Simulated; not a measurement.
# La2Ge4Tl2Sr, r2SCAN: a self-consistent calculation at fixed positions

Program: an electronic-structure code (development build), plane waves with its own PAW datasets. The cell is a known structure type with other elements put in, at an estimated volume. It was generated, and needn't be a real material.

## Input

Lengths are in Å, energies in eV and positions fractional. Keys for the starting density, mixing and convergence are left out.

```yaml
crystal:
  lattice:
    - [4.504021, 0.0, 0.0]
    - [2.25201, -11.442768, 0.0]
    - [0.0, 0.0, -4.74757]
  atoms:
    - { symbol: La, position: [0.16537, 0.66926, 0.0] }
    - { symbol: La, position: [0.83463, 0.33074, 0.0] }
    - { symbol: Ge, position: [0.05651, 0.88698, 0.5] }
    - { symbol: Ge, position: [0.94349, 0.11302, 0.5] }
    - { symbol: Ge, position: [0.4433, 0.1134, 0.0] }
    - { symbol: Ge, position: [0.5567, 0.8866, 0.0] }
    - { symbol: Tl, position: [0.28647, 0.42706, 0.5] }
    - { symbol: Tl, position: [0.71353, 0.57294, 0.5] }
    - { symbol: Sr, position: [0.0, 0.0, 0.0] }
kpoints:
  mp_grid: { grid: [4, 2, 4], shift: [0.0, 0.5, 0.0] }
magnetization:
  spin_polarized: false
scf:
  occupations: { method: fermi_dirac, width: 0.0108 }
  lower_state_search: "off"
hamiltonian:
  pseudopotentials: { kind: paw }
  xc: r2scan
basis:
  ecutwfc: 500
```

## Result

- Free energy: -56211.4485 eV per cell, -6245.7165 eV per atom (its zero depends on the PAW datasets)
- Energy extrapolated to zero smearing: -56211.4465 eV per cell
- Valence electrons: 114
- k-points at the start of the run: 12
- Spin: not polarised

Electrons near each atom are the smooth valence density's integral over a sphere (radii in Å: La 1.40, Ge 1.40, Tl 1.40, Sr 1.40). The spheres may overlap, only waves up to 11 Å⁻¹ are summed, and the values aren't ionic charges.

| Atom | Electrons |
|---|---|
| La 1 | 8.08 |
| La 2 | 8.08 |
| Ge 3 | 12.87 |
| Ge 4 | 12.87 |
| Ge 5 | 12.95 |
| Ge 6 | 12.95 |
| Tl 7 | 11.43 |
| Tl 8 | 11.43 |
| Sr 9 | 8.80 |

Long-wave Fourier components of the smooth valence density, as its integral over the cell times exp(-iG·r), in electrons:

| h k l | d, Å | Re | Im |
|---|---|---|---|
| 0 1 0 | 11.443 | 18.5 | 0.00 |
| 0 2 0 | 5.721 | 19.8 | 0.00 |
| 0 0 1 | 4.748 | 1.09 | 0.00 |
| 1 0 0 | 4.419 | 8.91 | 0.00 |
| 1 1 0 | 4.419 | 8.91 | 0.00 |
| 0 1 1 | 4.385 | 17.4 | 0.00 |
| 0 1 -1 | 4.385 | 17.4 | 0.00 |
| 1 2 0 | 3.878 | 6.06 | 0.00 |
| 1 -1 0 | 3.878 | 6.06 | 0.00 |
| 0 3 0 | 3.814 | -9.75 | 0.00 |
| 0 2 1 | 3.654 | -9.99 | 0.00 |
| 0 2 -1 | 3.654 | -9.99 | 0.00 |
| 1 0 1 | 3.235 | -24.7 | 0.00 |
| 1 0 -1 | 3.235 | -24.7 | 0.00 |

This state isn't known to be the ground state.
